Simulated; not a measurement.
# GdO4BrBi2, r2SCAN: a self-consistent calculation at fixed positions

Program: an electronic-structure code (development build), plane waves with its own PAW datasets. The cell is a known structure type with other elements put in, at an estimated volume. It was generated, and needn't be a real material.

## Input

Lengths are in Å, energies in eV and positions fractional. Keys for the starting density, mixing and convergence are left out.

```yaml
crystal:
  lattice:
    - [3.849478, 0.0, 0.0]
    - [0.0, 3.849478, 0.0]
    - [0.0, 0.0, 9.084832]
  atoms:
    - { symbol: Gd, position: [0.0, 0.0, 0.0] }
    - { symbol: O, position: [0.5, 0.0, 0.846] }
    - { symbol: O, position: [0.0, 0.5, 0.846] }
    - { symbol: O, position: [0.5, 0.0, 0.154] }
    - { symbol: O, position: [0.0, 0.5, 0.154] }
    - { symbol: Br, position: [0.0, 0.0, 0.5] }
    - { symbol: Bi, position: [0.5, 0.5, 0.7271] }
    - { symbol: Bi, position: [0.5, 0.5, 0.2729] }
kpoints:
  mp_grid: { grid: [5, 5, 2], shift: [0.5, 0.5, 0.5] }
magnetization:
  spin_polarized: false
scf:
  occupations: { method: fermi_dirac }
  lower_state_search: standard
hamiltonian:
  pseudopotentials: { kind: paw }
  xc: r2scan
basis:
  ecutwfc: 500
```

## Result

- Free energy: -39233.4604 eV per cell, -4904.1826 eV per atom (its zero depends on the PAW datasets)
- Energy extrapolated to zero smearing: -39233.3869 eV per cell
- Valence electrons: 79
- k-points at the start of the run: 25 (the crystal's symmetry wasn't imposed)
- Spin: not polarised

Electrons near each atom are the smooth valence density's integral over a sphere (radii in Å: Gd 1.40, O 0.95, Br 1.40, Bi 1.40). The spheres may overlap, only waves up to 11 Å⁻¹ are summed, and the values aren't ionic charges.

| Atom | Electrons |
|---|---|
| Gd 1 | 15.84 |
| O 2 | 5.75 |
| O 3 | 5.75 |
| O 4 | 5.75 |
| O 5 | 5.75 |
| Br 6 | 6.12 |
| Bi 7 | 12.76 |
| Bi 8 | 12.76 |

Long-wave Fourier components of the smooth valence density, as its integral over the cell times exp(-iG·r), in electrons:

| h k l | d, Å | Re | Im |
|---|---|---|---|
| 0 0 1 | 9.085 | 19.6 | 0.00 |
| 0 0 2 | 4.542 | -9.90 | 0.00 |
| 0 1 0 | 3.849 | -2.66 | 0.00 |
| 1 0 0 | 3.849 | -2.65 | 0.00 |
| 0 1 1 | 3.544 | 10.9 | 0.00 |
| 0 1 -1 | 3.544 | 10.9 | 0.00 |
| 1 0 1 | 3.544 | 10.9 | 0.00 |
| 1 0 -1 | 3.544 | 10.9 | 0.00 |
| 0 0 3 | 3.028 | -3.45 | 0.00 |
| 0 1 2 | 2.937 | 27.8 | 0.00 |
| 0 1 -2 | 2.937 | 27.8 | 0.00 |
| 1 0 2 | 2.937 | 27.8 | 0.00 |
| 1 0 -2 | 2.937 | 27.8 | 0.00 |
| 1 1 0 | 2.722 | 9.00 | 0.00 |

This state isn't known to be the ground state.
